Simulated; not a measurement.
# O4BrHoBi2, a composed functional: a self-consistent calculation at fixed positions

Program: an electronic-structure code (development build), plane waves with its own PAW datasets. The cell is a known structure type with other elements put in, at an estimated volume. It was generated, and needn't be a real material.

## Input

Lengths are in Å, energies in eV and positions fractional. Keys for the starting density, mixing and convergence are left out.

```yaml
crystal:
  lattice:
    - [3.92742, 0.0, 0.0]
    - [0.0, 3.92742, 0.0]
    - [0.0, 0.0, 9.246444]
  atoms:
    - { symbol: O, position: [0.5, 0.0, 0.847] }
    - { symbol: O, position: [0.0, 0.5, 0.847] }
    - { symbol: O, position: [0.5, 0.0, 0.153] }
    - { symbol: O, position: [0.0, 0.5, 0.153] }
    - { symbol: Br, position: [0.0, 0.0, 0.5] }
    - { symbol: Ho, position: [0.0, 0.0, 0.0] }
    - { symbol: Bi, position: [0.5, 0.5, 0.7265] }
    - { symbol: Bi, position: [0.5, 0.5, 0.2735] }
kpoints:
  mp_grid: { grid: [5, 5, 2], shift: [0.0, 0.0, 0.5] }
magnetization:
  spin_polarized: false
scf:
  occupations: { method: fermi_dirac, width: 0.1337 }
  lower_state_search: standard
hamiltonian:
  pseudopotentials: { kind: paw }
  xc: { exchange: r2scan, correlation: pbesol }
basis:
  ecutwfc: 500
```

## Result

- Free energy: -41276.3629 eV per cell, -5159.5454 eV per atom (its zero depends on the PAW datasets)
- Energy extrapolated to zero smearing: -41276.1189 eV per cell
- Valence electrons: 82
- k-points at the start of the run: 25 (the crystal's symmetry wasn't imposed)
- Spin: not polarised

Electrons near each atom are the smooth valence density's integral over a sphere (radii in Å: O 0.95, Br 1.40, Ho 1.40, Bi 1.40). The spheres may overlap, only waves up to 11 Å⁻¹ are summed, and the values aren't ionic charges.

| Atom | Electrons |
|---|---|
| O 1 | 5.72 |
| O 2 | 5.72 |
| O 3 | 5.72 |
| O 4 | 5.72 |
| Br 5 | 6.12 |
| Ho 6 | 18.75 |
| Bi 7 | 12.63 |
| Bi 8 | 12.63 |

Long-wave Fourier components of the smooth valence density, as its integral over the cell times exp(-iG·r), in electrons:

| h k l | d, Å | Re | Im |
|---|---|---|---|
| 0 0 1 | 9.246 | 22.7 | 0.00 |
| 0 0 2 | 4.623 | -6.61 | 0.00 |
| 0 1 0 | 3.927 | 0.38 | 0.00 |
| 1 0 0 | 3.927 | 0.36 | 0.00 |
| 0 1 1 | 3.615 | 14.1 | 0.00 |
| 0 1 -1 | 3.615 | 14.1 | 0.00 |
| 1 0 1 | 3.615 | 14.1 | 0.00 |
| 1 0 -1 | 3.615 | 14.1 | 0.00 |
| 0 0 3 | 3.082 | -0.28 | 0.00 |
| 0 1 2 | 2.993 | 31.2 | 0.00 |
| 0 1 -2 | 2.993 | 31.2 | 0.00 |
| 1 0 2 | 2.993 | 31.3 | 0.00 |
| 1 0 -2 | 2.993 | 31.2 | 0.00 |
| 1 1 0 | 2.777 | 12.3 | 0.00 |

This state isn't known to be the ground state.
